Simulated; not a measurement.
# I2Zn2O8H2, r2SCAN: a self-consistent calculation at fixed positions

Program: an electronic-structure code (development build), plane waves with its own PAW datasets. The cell is strained, with displaced atoms. It was generated, and needn't be a real material.

## Input

Lengths are in Å, energies in eV and positions fractional. Keys for the starting density, mixing and convergence are left out.

```yaml
crystal:
  lattice:
    - [4.737382, 0.144212, -0.068331]
    - [2.195404, -5.562976, -0.00853]
    - [0.094626, 0.028944, -6.336782]
  atoms:
    - { symbol: I, position: [0.774525, 0.386898, 0.644299] }
    - { symbol: I, position: [0.157674, 0.615213, 0.14356] }
    - { symbol: Zn, position: [0.460665, 0.003764, 0.89475] }
    - { symbol: Zn, position: [0.464549, 0.998883, 0.400288] }
    - { symbol: O, position: [0.699023, 0.118257, 0.646623] }
    - { symbol: O, position: [0.813505, 0.886352, 0.147687] }
    - { symbol: O, position: [0.036842, 0.311849, 0.428507] }
    - { symbol: O, position: [0.361642, 0.682365, 0.931103] }
    - { symbol: O, position: [0.57494, 0.321006, 0.430879] }
    - { symbol: O, position: [0.888852, 0.688351, 0.932098] }
    - { symbol: O, position: [0.211138, 0.175999, 0.146373] }
    - { symbol: O, position: [0.39006, 0.823332, 0.648328] }
    - { symbol: H, position: [0.037928, 0.328602, 0.144666] }
    - { symbol: H, position: [0.368227, 0.670395, 0.638971] }
kpoints:
  mp_grid: { grid: [4, 3, 3], shift: [0.5, 0.5, 0.0] }
magnetization:
  spin_polarized: false
scf:
  occupations: { method: cold, width: 0.2302 }
  lower_state_search: "off"
hamiltonian:
  pseudopotentials: { kind: paw }
  xc: r2scan
total_charge: 2
basis:
  ecutwfc: 500
```

## Result

- Free energy: -26278.4835 eV per cell, -1877.0345 eV per atom (its zero depends on the PAW datasets)
- Energy extrapolated to zero smearing: -26278.4561 eV per cell
- Valence electrons: 106
- k-points at the start of the run: 18
- Spin: not polarised

Electrons near each atom are the smooth valence density's integral over a sphere (radii in Å: I 1.40, Zn 1.40, O 0.95, H 0.66). The spheres may overlap, only waves up to 11 Å⁻¹ are summed, and the values aren't ionic charges.

| Atom | Electrons |
|---|---|
| I 1 | 16.27 |
| I 2 | 15.97 |
| Zn 3 | 11.27 |
| Zn 4 | 11.22 |
| O 5 | 5.78 |
| O 6 | 5.63 |
| O 7 | 5.77 |
| O 8 | 5.79 |
| O 9 | 5.72 |
| O 10 | 5.65 |
| O 11 | 5.77 |
| O 12 | 5.84 |
| H 13 | 1.00 |
| H 14 | 1.10 |

Long-wave Fourier components of the smooth valence density, as its integral over the cell times exp(-iG·r), in electrons:

| h k l | d, Å | Re | Im |
|---|---|---|---|
| 0 0 1 | 6.335 | -0.18 | 0.23 |
| 0 1 0 | 5.627 | 3.59 | -0.14 |
| 1 0 0 | 4.458 | -11.4 | -1.56 |
| 1 1 0 | 4.268 | -11.0 | -2.29 |
| 0 1 -1 | 4.223 | -1.79 | 24.5 |
| 0 1 1 | 4.191 | 1.76 | 24.9 |
| 1 0 1 | 3.699 | -7.82 | -26.8 |
| 1 0 -1 | 3.595 | 25.1 | -3.98 |
| 1 1 1 | 3.578 | 7.93 | 25.6 |
| 1 1 -1 | 3.502 | -24.8 | 4.80 |
| 0 0 2 | 3.167 | 6.57 | -8.12 |
| 1 -1 0 | 3.030 | -34.6 | -2.09 |
| 1 2 0 | 2.856 | -34.2 | -1.81 |
| 0 2 0 | 2.813 | 2.62 | -0.24 |

This state isn't known to be the ground state.
